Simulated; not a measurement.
# CuEr, HSE06: a self-consistent calculation at fixed positions

Program: an electronic-structure code (development build), plane waves with its own PAW datasets. The cell matches entry 1524171 of the Crystallography Open Database, at 0.988 times its volume per atom.

## Input

Lengths are in Å, energies in eV and positions fractional. Keys for the starting density, mixing and convergence are left out.

```yaml
crystal:
  lattice:
    - [3.414906, 0.0, 0.0]
    - [0.0, 3.414906, 0.0]
    - [0.0, 0.0, 3.414906]
  atoms:
    - { symbol: Cu, position: [0.0, 0.0, 0.0] }
    - { symbol: Er, position: [0.5, 0.5, 0.5] }
kpoints:
  mp_grid: { grid: [3, 3, 3], shift: [0, 0, 0] }
magnetization:
  spin_polarized: false
scf:
  occupations: { method: fermi_dirac }
hamiltonian:
  pseudopotentials: { kind: paw }
  xc: hse06
basis:
  ecutwfc: 420
```

## Result

The hybrid ran on the mesh above. Its free energy and density were then corrected to a 5×5×5 mesh, by adding the change that a PBE run showed between the two meshes.

- Free energy: -18708.1932 eV per cell, -9354.0966 eV per atom (its zero depends on the PAW datasets)
- Valence electrons: 41
- Spin: not polarised

Electrons near each atom are the smooth valence density's integral over a sphere (radii in Å: Cu 1.40, Er 1.40). The spheres may overlap, only waves up to 11 Å⁻¹ are summed, and the values aren't ionic charges.

| Atom | Electrons |
|---|---|
| Cu 1 | 18.52 |
| Er 2 | 20.04 |

Long-wave Fourier components of the smooth valence density, as its integral over the cell times exp(-iG·r), in electrons:

| h k l | d, Å | Re | Im |
|---|---|---|---|
| 0 0 1 | 3.415 | -0.31 | 0.00 |
| 0 1 0 | 3.415 | -0.31 | 0.00 |
| 1 0 0 | 3.415 | -0.31 | 0.00 |
| 0 1 1 | 2.415 | 25.5 | 0.00 |
| 0 1 -1 | 2.415 | 25.5 | 0.00 |
| 1 0 1 | 2.415 | 25.5 | 0.00 |
| 1 0 -1 | 2.415 | 25.5 | 0.00 |
| 1 1 0 | 2.415 | 25.5 | 0.00 |
| 1 -1 0 | 2.415 | 25.5 | 0.00 |
| 1 1 1 | 1.972 | 1.04 | 0.00 |
| 1 1 -1 | 1.972 | 1.04 | 0.00 |
| 1 -1 1 | 1.972 | 1.04 | 0.00 |
| 1 -1 -1 | 1.972 | 1.04 | 0.00 |
| 0 0 2 | 1.708 | 18.4 | 0.00 |

A later search on this cell and these settings reached a lower state, so the state above isn't the ground state.
